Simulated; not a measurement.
# Cl8B8, a composed functional: a self-consistent calculation at fixed positions

Program: an electronic-structure code (development build), plane waves with its own PAW datasets. The cell is disordered. It was generated, and needn't be a real material.

## Input

Lengths are in Å, energies in eV and positions fractional. Keys for the starting density, mixing and convergence are left out.

```yaml
crystal:
  lattice:
    - [7.051889, -0.089266, -0.081642]
    - [1.550226, 7.032817, -0.433793]
    - [-0.4181, -0.281622, 7.518756]
  atoms:
    - { symbol: Cl, position: [0.187013, 0.253421, 0.291149] }
    - { symbol: Cl, position: [0.190639, 0.258472, 0.698923] }
    - { symbol: Cl, position: [0.50195, 0.922334, 0.795715] }
    - { symbol: Cl, position: [0.712387, 0.304769, 0.800519] }
    - { symbol: Cl, position: [0.586499, 0.652368, 0.124815] }
    - { symbol: Cl, position: [0.54644, 0.982717, 0.41168] }
    - { symbol: Cl, position: [0.926101, 0.932298, 0.630461] }
    - { symbol: Cl, position: [0.592159, 0.393319, 0.424138] }
    - { symbol: B, position: [0.85445, 0.652548, 0.852366] }
    - { symbol: B, position: [0.524788, 0.200946, 0.086871] }
    - { symbol: B, position: [0.292286, 0.688091, 0.56323] }
    - { symbol: B, position: [0.099769, 0.680391, 0.23779] }
    - { symbol: B, position: [0.937451, 0.541712, 0.503157] }
    - { symbol: B, position: [0.244539, 0.61849, 0.90443] }
    - { symbol: B, position: [0.129413, 0.018125, 0.964985] }
    - { symbol: B, position: [0.880238, 0.040713, 0.239623] }
kpoints:
  mp_grid: { grid: [3, 3, 3], shift: [0.0, 0.5, 0.0] }
magnetization:
  spin_polarized: false
scf:
  occupations: { method: fermi_dirac, width: 0.0139 }
  lower_state_search: "off"
hamiltonian:
  pseudopotentials: { kind: paw }
  xc: { exchange: rpw86, correlation: vwn5 }
basis:
  ecutwfc: 420
```

## Result

- Free energy: -10180.4343 eV per cell, -636.2771 eV per atom (its zero depends on the PAW datasets)
- Energy extrapolated to zero smearing: -10180.4284 eV per cell
- Valence electrons: 80
- k-points at the start of the run: 14
- Spin: not polarised

Electrons near each atom are the smooth valence density's integral over a sphere (radii in Å: Cl 1.28, B 1.15). The spheres may overlap, only waves up to 11 Å⁻¹ are summed, and the values aren't ionic charges.

| Atom | Electrons |
|---|---|
| Cl 1 | 6.04 |
| Cl 2 | 6.04 |
| Cl 3 | 6.04 |
| Cl 4 | 6.03 |
| Cl 5 | 6.02 |
| Cl 6 | 6.02 |
| Cl 7 | 6.06 |
| Cl 8 | 6.02 |
| B 9 | 1.85 |
| B 10 | 1.83 |
| B 11 | 1.86 |
| B 12 | 1.88 |
| B 13 | 1.86 |
| B 14 | 1.88 |
| B 15 | 1.84 |
| B 16 | 1.84 |

Long-wave Fourier components of the smooth valence density, as its integral over the cell times exp(-iG·r), in electrons:

| h k l | d, Å | Re | Im |
|---|---|---|---|
| 0 0 1 | 7.483 | -6.97 | 4.64 |
| 0 1 0 | 7.031 | 4.26 | -5.37 |
| 1 0 0 | 6.899 | -7.71 | 2.70 |
| 1 1 0 | 5.497 | -3.56 | -1.58 |
| 0 1 -1 | 5.392 | -2.56 | -0.06 |
| 1 0 -1 | 5.192 | -0.50 | -4.25 |
| 1 0 1 | 4.960 | -3.38 | 4.37 |
| 0 1 1 | 4.893 | -2.07 | 9.01 |
| 1 1 -1 | 4.689 | 2.35 | -7.36 |
| 1 -1 0 | 4.500 | 3.50 | 0.59 |
| 1 1 1 | 4.210 | 1.41 | -4.49 |
| 1 -1 1 | 3.912 | 0.29 | -5.07 |
| 1 -1 -1 | 3.802 | -1.05 | 5.49 |
| 0 0 2 | 3.742 | -8.87 | 3.97 |

This state isn't known to be the ground state.
